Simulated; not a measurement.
# Ce2Sn2Au2, a composed functional: a self-consistent calculation at fixed positions

Program: an electronic-structure code (development build), plane waves with its own PAW datasets. The cell is strained, with displaced atoms. It was generated, and needn't be a real material.

## Input

Lengths are in Å, energies in eV and positions fractional. Keys for the starting density, mixing and convergence are left out.

```yaml
crystal:
  lattice:
    - [2.344105, 4.108958, -0.000593]
    - [-2.346448, 4.110311, -0.000117]
    - [-0.000776, -0.000669, 7.710254]
  atoms:
    - { symbol: Ce, position: [0.970429, 0.042224, 0.019341] }
    - { symbol: Ce, position: [0.012114, 0.986122, 0.532362] }
    - { symbol: Sn, position: [0.664398, 0.654518, 0.804371] }
    - { symbol: Sn, position: [0.341918, 0.316679, 0.317745] }
    - { symbol: Au, position: [0.645521, 0.6599, 0.21795] }
    - { symbol: Au, position: [0.342477, 0.347892, 0.709044] }
kpoints:
  mp_grid: { grid: [5, 5, 3], shift: [0.0, 0.0, 0.5] }
magnetization:
  spin_polarized: false
scf:
  occupations: { method: fermi_dirac, width: 0.1427 }
  lower_state_search: "off"
hamiltonian:
  pseudopotentials: { kind: paw }
  xc:
    exchange: { pbe: { weight: 1.0, kappa: 1.234, mu: 0.2078 } }
    correlation: pbesol
basis:
  ecutwfc: 420
```

## Result

- Free energy: -51534.8458 eV per cell, -8589.1410 eV per atom (its zero depends on the PAW datasets)
- Energy extrapolated to zero smearing: -51534.3982 eV per cell
- Valence electrons: 90
- k-points at the start of the run: 38
- Spin: not polarised

Electrons near each atom are the smooth valence density's integral over a sphere (radii in Å: Ce 1.40, Sn 1.40, Au 1.40). The spheres may overlap, only waves up to 11 Å⁻¹ are summed, and the values aren't ionic charges.

| Atom | Electrons |
|---|---|
| Ce 1 | 9.36 |
| Ce 2 | 9.38 |
| Sn 3 | 12.43 |
| Sn 4 | 12.39 |
| Au 5 | 17.92 |
| Au 6 | 17.97 |

Long-wave Fourier components of the smooth valence density, as the integral over the cell of the density times exp(-iG·r), in electrons:

| h k l | d, Å | Re | Im |
|---|---|---|---|
| 0 0 1 | 7.710 | -1.82 | 0.99 |
| 1 1 0 | 4.110 | -6.32 | -1.35 |
| 0 1 0 | 4.075 | -12.6 | -1.71 |
| 1 0 0 | 4.073 | -14.0 | 0.35 |
| 0 0 2 | 3.855 | -27.0 | -2.93 |
| 1 1 -1 | 3.627 | 10.6 | -13.7 |
| 1 1 1 | 3.626 | -8.23 | -11.3 |
| 0 1 1 | 3.603 | 6.54 | 7.75 |
| 0 1 -1 | 3.603 | -6.14 | 10.6 |
| 1 0 -1 | 3.602 | -6.05 | 11.0 |
| 1 0 1 | 3.601 | 7.51 | 14.1 |
| 1 1 -2 | 2.812 | 19.4 | 5.83 |
| 1 1 2 | 2.811 | 20.3 | -2.87 |
| 0 1 2 | 2.801 | 24.1 | -3.93 |

This state isn't known to be the ground state. Spin polarisation was switched off, and a magnetic state may lie much lower.
